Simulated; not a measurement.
# Si8Li4Ca4, LDA: a self-consistent calculation at fixed positions

Program: an electronic-structure code (development build), plane waves with its own PAW datasets. The cell is strained, with displaced atoms. It was generated, and needn't be a real material.

## Input

Lengths are in Å, energies in eV and positions fractional. Keys for the starting density, mixing and convergence are left out.

```yaml
crystal:
  lattice:
    - [8.133395, 0.015377, 0.108973]
    - [0.007322, 3.755386, -0.012814]
    - [0.145981, -0.036049, 10.481257]
  atoms:
    - { symbol: Si, position: [0.234995, 0.234032, 0.432987] }
    - { symbol: Si, position: [0.260199, 0.74539, 0.933271] }
    - { symbol: Si, position: [0.724201, 0.245527, 0.069232] }
    - { symbol: Si, position: [0.777653, 0.74506, 0.571303] }
    - { symbol: Li, position: [0.995628, 0.268961, 0.614283] }
    - { symbol: Li, position: [0.494614, 0.750365, 0.114428] }
    - { symbol: Li, position: [0.504706, 0.254716, 0.887447] }
    - { symbol: Li, position: [0.01243, 0.750098, 0.386703] }
    - { symbol: Si, position: [0.662603, 0.250537, 0.667559] }
    - { symbol: Si, position: [0.837219, 0.735454, 0.168339] }
    - { symbol: Si, position: [0.172035, 0.246684, 0.828325] }
    - { symbol: Si, position: [0.340638, 0.765456, 0.323335] }
    - { symbol: Ca, position: [0.138715, 0.270934, 0.136163] }
    - { symbol: Ca, position: [0.366442, 0.736398, 0.637631] }
    - { symbol: Ca, position: [0.638654, 0.25362, 0.364048] }
    - { symbol: Ca, position: [0.867003, 0.746971, 0.868651] }
kpoints:
  mp_grid: { grid: [3, 5, 2], shift: [0.5, 0.0, 0.5] }
magnetization:
  spin_polarized: false
scf:
  occupations: { method: methfessel_paxton, width: 0.1531 }
  lower_state_search: "off"
hamiltonian:
  pseudopotentials: { kind: paw }
  xc: lda
basis:
  ecutwfc: 420
```

## Result

- Free energy: -12773.2261 eV per cell, -798.3266 eV per atom (its zero depends on the PAW datasets)
- Energy extrapolated to zero smearing: -12773.2258 eV per cell
- Valence electrons: 84
- k-points at the start of the run: 15
- Spin: not polarised

Electrons near each atom are the smooth valence density's integral over a sphere (radii in Å: Si 1.40, Li 1.40, Ca 1.40). The spheres may overlap, only waves up to 11 Å⁻¹ are summed, and the values aren't ionic charges.

| Atom | Electrons |
|---|---|
| Si 1 | 3.42 |
| Si 2 | 3.47 |
| Si 3 | 3.42 |
| Si 4 | 3.44 |
| Li 5 | 2.81 |
| Li 6 | 2.83 |
| Li 7 | 2.78 |
| Li 8 | 2.79 |
| Si 9 | 3.43 |
| Si 10 | 3.39 |
| Si 11 | 3.45 |
| Si 12 | 3.42 |
| Ca 13 | 8.49 |
| Ca 14 | 8.48 |
| Ca 15 | 8.48 |
| Ca 16 | 8.48 |

Long-wave Fourier components of the smooth valence density, as its integral over the cell times exp(-iG·r), in electrons:

| h k l | d, Å | Re | Im |
|---|---|---|---|
| 0 0 1 | 10.478 | 0.38 | -0.17 |
| 1 0 0 | 8.131 | -0.08 | -0.31 |
| 1 0 1 | 6.511 | 8.51 | -0.06 |
| 1 0 -1 | 6.340 | 8.56 | -0.32 |
| 0 0 2 | 5.239 | -1.53 | -0.35 |
| 1 0 2 | 4.460 | -7.66 | 0.86 |
| 1 0 -2 | 4.350 | 8.95 | 0.18 |
| 2 0 0 | 4.066 | -6.80 | 0.01 |
| 2 0 1 | 3.826 | -15.3 | 0.42 |
| 2 0 -1 | 3.756 | 14.9 | -0.50 |
| 0 1 0 | 3.755 | -1.86 | 0.04 |
| 0 1 -1 | 3.543 | 10.1 | 0.44 |
| 0 1 1 | 3.527 | -10.6 | 0.28 |
| 0 0 3 | 3.493 | 0.49 | 0.50 |

This state isn't known to be the ground state.
